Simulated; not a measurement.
# Pd2CdBi3, PBE: a self-consistent calculation at fixed positions

Program: an electronic-structure code (development build), plane waves with its own PAW datasets. The cell is a known structure type with other elements put in, then strained and with its atoms displaced. It was generated, and needn't be a real material.

## Input

Lengths are in Å, energies in eV and positions fractional. Keys for the starting density, mixing and convergence are left out.

```yaml
crystal:
  lattice:
    - [5.988426, -0.056975, 0.08768]
    - [-3.043555, 5.239139, -0.079837]
    - [0.069114, -0.032764, 4.799103]
  atoms:
    - { symbol: Pd, position: [0.328614, 0.65726, 0.986666] }
    - { symbol: Pd, position: [0.662224, 0.337728, 0.007998] }
    - { symbol: Cd, position: [0.997095, 0.013546, 0.991879] }
    - { symbol: Bi, position: [0.49622, 0.002275, 0.508142] }
    - { symbol: Bi, position: [0.504829, 0.506543, 0.491483] }
    - { symbol: Bi, position: [0.999623, 0.484933, 0.478897] }
kpoints:
  mp_grid: { grid: [4, 4, 4], shift: [0.0, 0.5, 0.0] }
magnetization:
  spin_polarized: false
scf:
  occupations: { method: methfessel_paxton, width: 0.0319 }
  lower_state_search: "off"
hamiltonian:
  pseudopotentials: { kind: paw }
  xc: pbe
basis:
  ecutwfc: 420
```

## Result

- Free energy: -59388.5927 eV per cell, -9898.0988 eV per atom (its zero depends on the PAW datasets)
- Energy extrapolated to zero smearing: -59388.5926 eV per cell
- Valence electrons: 101
- k-points at the start of the run: 32
- Spin: not polarised

Electrons near each atom are the smooth valence density's integral over a sphere (radii in Å: Pd 1.40, Cd 1.40, Bi 1.40). The spheres may overlap, only waves up to 11 Å⁻¹ are summed, and the values aren't ionic charges.

| Atom | Electrons |
|---|---|
| Pd 1 | 17.19 |
| Pd 2 | 17.19 |
| Cd 3 | 18.53 |
| Bi 4 | 12.94 |
| Bi 5 | 12.94 |
| Bi 6 | 12.95 |

Long-wave Fourier components of the smooth valence density, as its integral over the cell times exp(-iG·r), in electrons:

| h k l | d, Å | Re | Im |
|---|---|---|---|
| 1 -1 0 | 5.233 | -8.90 | 2.36 |
| 0 1 0 | 5.210 | -11.1 | -2.52 |
| 1 0 0 | 5.149 | -9.90 | -0.03 |
| 0 0 1 | 4.797 | 13.1 | -0.16 |
| 1 -1 1 | 3.594 | 10.4 | 1.54 |
| 0 1 -1 | 3.553 | 11.3 | -3.56 |
| 1 0 1 | 3.542 | 12.6 | -0.77 |
| 0 1 1 | 3.506 | 8.23 | 1.76 |
| 1 -1 -1 | 3.481 | 13.1 | -0.03 |
| 1 0 -1 | 3.478 | 9.39 | 0.43 |
| 1 -2 0 | 3.029 | 28.6 | 0.16 |
| 2 -1 0 | 2.993 | 28.7 | 3.94 |
| 1 1 0 | 2.980 | 28.7 | -1.24 |
| 2 -2 0 | 2.616 | 20.0 | 1.62 |

This state isn't known to be the ground state.
